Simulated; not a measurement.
# Au3PtLa2In3, PBE: a self-consistent calculation at fixed positions

Program: an electronic-structure code (development build), plane waves with its own PAW datasets. The cell is a crystal's, with a point defect. It was generated, and needn't be a real material.

## Input

Lengths are in Å, energies in eV and positions fractional. Keys for the starting density, mixing and convergence are left out.

```yaml
crystal:
  lattice:
    - [7.489575, -0.10433, -0.062493]
    - [-3.83514, 6.672461, -0.049462]
    - [-0.032302, -0.04817, 3.89673]
  atoms:
    - { symbol: Au, position: [0.983844, 0.014967, 0.541193] }
    - { symbol: Au, position: [0.312247, 0.661114, 0.016225] }
    - { symbol: Au, position: [0.648467, 0.329272, 0.910906] }
    - { symbol: Pt, position: [0.572734, 0.974433, 0.500329] }
    - { symbol: La, position: [0.421476, 0.423961, 0.537724] }
    - { symbol: La, position: [0.989709, 0.573373, 0.471371] }
    - { symbol: In, position: [0.209767, 0.943602, 0.931697] }
    - { symbol: In, position: [0.764723, 0.753193, 0.011601] }
    - { symbol: In, position: [0.007923, 0.27498, 0.046659] }
kpoints:
  mp_grid: { grid: [3, 3, 5], shift: [0.0, 0.0, 0.0] }
magnetization:
  spin_polarized: false
scf:
  occupations: { method: gaussian, width: 0.1442 }
  lower_state_search: "off"
hamiltonian:
  pseudopotentials: { kind: paw }
  xc: pbe
basis:
  ecutwfc: 420
```

## Result

- Free energy: -81265.9304 eV per cell, -9029.5478 eV per atom (its zero depends on the PAW datasets)
- Energy extrapolated to zero smearing: -81265.8990 eV per cell
- Valence electrons: 136
- k-points at the start of the run: 23
- Spin: not polarised

Electrons near each atom are the smooth valence density's integral over a sphere (radii in Å: Au 1.40, Pt 1.40, La 1.40, In 1.40). The spheres may overlap, only waves up to 11 Å⁻¹ are summed, and the values aren't ionic charges.

| Atom | Electrons |
|---|---|
| Au 1 | 18.11 |
| Au 2 | 18.08 |
| Au 3 | 18.02 |
| Pt 4 | 16.71 |
| La 5 | 8.41 |
| La 6 | 8.46 |
| In 7 | 11.67 |
| In 8 | 11.66 |
| In 9 | 11.69 |

Long-wave Fourier components of the smooth valence density, as its integral over the cell times exp(-iG·r), in electrons:

| h k l | d, Å | Re | Im |
|---|---|---|---|
| 0 1 0 | 6.617 | 9.41 | 4.44 |
| 1 -1 0 | 6.596 | -3.47 | 6.03 |
| 1 0 0 | 6.440 | 2.04 | 3.00 |
| 0 0 1 | 3.895 | 14.0 | 10.5 |
| 1 -2 0 | 3.848 | 16.8 | 2.71 |
| 1 1 0 | 3.755 | 21.0 | -0.26 |
| 2 -1 0 | 3.743 | 28.9 | 9.16 |
| 0 1 -1 | 3.394 | -27.4 | -0.47 |
| 1 0 -1 | 3.373 | -0.30 | -3.38 |
| 1 -1 -1 | 3.358 | -20.3 | -9.07 |
| 1 -1 1 | 3.350 | 3.60 | -4.45 |
| 0 1 1 | 3.321 | -16.5 | 7.65 |
| 0 2 0 | 3.308 | 7.11 | 8.86 |
| 2 -2 0 | 3.298 | 2.39 | -5.80 |

This state isn't known to be the ground state.
